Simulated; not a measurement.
# Ni3Mo3Sn3, r2SCAN: a self-consistent calculation at fixed positions

Program: an electronic-structure code (development build), plane waves with its own PAW datasets. The cell is a known structure type with other elements put in, at an estimated volume. It was generated, and needn't be a real material.

## Input

Lengths are in Å, energies in eV and positions fractional. Keys for the starting density, mixing and convergence are left out.

```yaml
crystal:
  lattice:
    - [3.112112, 5.39033, 0.0]
    - [-3.112112, 5.39033, 0.0]
    - [0.0, 0.0, 3.933548]
  atoms:
    - { symbol: Ni, position: [0.25034, 0.74966, 0.0] }
    - { symbol: Ni, position: [0.74966, 0.0, 0.0] }
    - { symbol: Ni, position: [0.0, 0.25034, 0.0] }
    - { symbol: Mo, position: [0.58647, 0.41353, 0.5] }
    - { symbol: Mo, position: [0.41353, 0.0, 0.5] }
    - { symbol: Mo, position: [0.0, 0.58647, 0.5] }
    - { symbol: Sn, position: [0.33333, 0.33334, 0.0] }
    - { symbol: Sn, position: [0.66667, 0.66666, 0.0] }
    - { symbol: Sn, position: [0.0, 0.0, 0.5] }
kpoints:
  mp_grid: { grid: [4, 4, 5], shift: [0.0, 0.0, 0.0] }
magnetization:
  spin_polarized: false
scf:
  occupations: { method: tetrahedron }
  lower_state_search: "off"
hamiltonian:
  pseudopotentials: { kind: paw }
  xc: r2scan
basis:
  ecutwfc: 500
```

## Result

- Free energy: -50551.2492 eV per cell, -5616.8055 eV per atom (its zero depends on the PAW datasets)
- Valence electrons: 138
- k-points at the start of the run: 12
- Spin: not polarised

Electrons near each atom are the smooth valence density's integral over a sphere (radii in Å: Ni 1.38, Mo 1.40, Sn 1.40). The spheres may overlap, only waves up to 11 Å⁻¹ are summed, and the values aren't ionic charges.

| Atom | Electrons |
|---|---|
| Ni 1 | 18.09 |
| Ni 2 | 18.09 |
| Ni 3 | 18.09 |
| Mo 4 | 12.67 |
| Mo 5 | 12.67 |
| Mo 6 | 12.67 |
| Sn 7 | 12.96 |
| Sn 8 | 12.96 |
| Sn 9 | 12.99 |

Long-wave Fourier components of the smooth valence density, as its integral over the cell times exp(-iG·r), in electrons:

| h k l | d, Å | Re | Im |
|---|---|---|---|
| 0 1 0 | 5.390 | 8.18 | 0.00 |
| 1 0 0 | 5.390 | 8.18 | 0.00 |
| 1 1 0 | 5.390 | 8.18 | 0.00 |
| 0 0 1 | 3.933 | 26.3 | 0.00 |
| 0 1 1 | 3.178 | 2.60 | 0.00 |
| 0 1 -1 | 3.178 | 2.60 | 0.00 |
| 1 0 1 | 3.178 | 2.60 | 0.00 |
| 1 0 -1 | 3.178 | 2.60 | 0.00 |
| 1 1 1 | 3.178 | 2.60 | 0.00 |
| 1 1 -1 | 3.178 | 2.60 | 0.00 |
| 1 2 0 | 3.112 | 1.30 | 12.5 |
| 1 -1 0 | 3.112 | 1.30 | 12.5 |
| 2 1 0 | 3.112 | 1.30 | -12.5 |
| 0 2 0 | 2.695 | 0.15 | 0.00 |

This state isn't known to be the ground state.
